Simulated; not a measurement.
# Re4B12, PBE: a self-consistent calculation at fixed positions

Program: an electronic-structure code (development build), plane waves with its own PAW datasets. The cell is a known structure type with other elements put in, at an estimated volume. It was generated, and needn't be a real material.

## Input

Lengths are in Å, energies in eV and positions fractional. Keys for the starting density, mixing and convergence are left out.

```yaml
crystal:
  lattice:
    - [-3.597162, 3.597162, 3.597162]
    - [3.597162, -3.597162, 3.597162]
    - [3.597162, 3.597162, -3.597162]
  atoms:
    - { symbol: Re, position: [0.5, 0.5, 0.5] }
    - { symbol: Re, position: [0.0, 0.0, 0.5] }
    - { symbol: Re, position: [0.5, 0.0, 0.0] }
    - { symbol: Re, position: [0.0, 0.5, 0.0] }
    - { symbol: B, position: [0.4991, 0.2265, 0.2726] }
    - { symbol: B, position: [0.9539, 0.2265, 0.7274] }
    - { symbol: B, position: [0.5009, 0.7735, 0.7274] }
    - { symbol: B, position: [0.0461, 0.7735, 0.2726] }
    - { symbol: B, position: [0.2726, 0.4991, 0.2265] }
    - { symbol: B, position: [0.7274, 0.9539, 0.2265] }
    - { symbol: B, position: [0.7274, 0.5009, 0.7735] }
    - { symbol: B, position: [0.2726, 0.0461, 0.7735] }
    - { symbol: B, position: [0.2265, 0.2726, 0.4991] }
    - { symbol: B, position: [0.2265, 0.7274, 0.9539] }
    - { symbol: B, position: [0.7735, 0.7274, 0.5009] }
    - { symbol: B, position: [0.7735, 0.2726, 0.0461] }
kpoints:
  mp_grid: { grid: [4, 4, 4], shift: [0.5, 0.5, 0.5] }
magnetization:
  spin_polarized: false
scf:
  occupations: { method: fermi_dirac }
  lower_state_search: "off"
hamiltonian:
  pseudopotentials: { kind: paw }
  xc: pbe
basis:
  ecutwfc: 420
```

## Result

- Free energy: -45302.5838 eV per cell, -2831.4115 eV per atom (its zero depends on the PAW datasets)
- Energy extrapolated to zero smearing: -45302.4961 eV per cell
- Valence electrons: 96
- k-points at the start of the run: 7
- Spin: not polarised

Electrons near each atom are the smooth valence density's integral over a sphere (radii in Å: Re 1.40, B 1.15). The spheres may overlap, only waves up to 11 Å⁻¹ are summed, and the values aren't ionic charges.

| Atom | Electrons |
|---|---|
| Re 1 | 16.02 |
| Re 2 | 16.02 |
| Re 3 | 16.02 |
| Re 4 | 16.02 |
| B 5 | 3.55 |
| B 6 | 3.55 |
| B 7 | 3.55 |
| B 8 | 3.55 |
| B 9 | 3.55 |
| B 10 | 3.55 |
| B 11 | 3.55 |
| B 12 | 3.55 |
| B 13 | 3.55 |
| B 14 | 3.55 |
| B 15 | 3.55 |
| B 16 | 3.55 |

Long-wave Fourier components of the smooth valence density, as its integral over the cell times exp(-iG·r), in electrons:

| h k l | d, Å | Re | Im |
|---|---|---|---|
| 0 0 1 | 5.087 | -0.13 | 0.00 |
| 0 1 0 | 5.087 | -0.13 | 0.00 |
| 0 1 -1 | 5.087 | -0.13 | 0.00 |
| 1 0 0 | 5.087 | -0.13 | 0.00 |
| 1 0 -1 | 5.087 | -0.13 | 0.00 |
| 1 -1 0 | 5.087 | -0.13 | 0.00 |
| 1 1 -1 | 3.597 | -45.8 | 0.00 |
| 1 -1 1 | 3.597 | -45.8 | 0.00 |
| 1 -1 -1 | 3.597 | -45.8 | 0.00 |
| 0 1 1 | 2.937 | -0.11 | 0.00 |
| 0 1 -2 | 2.937 | -0.11 | 0.00 |
| 0 2 -1 | 2.937 | -0.11 | 0.00 |
| 1 0 1 | 2.937 | -0.11 | 0.00 |
| 1 0 -2 | 2.937 | -0.11 | 0.00 |

This state isn't known to be the ground state.
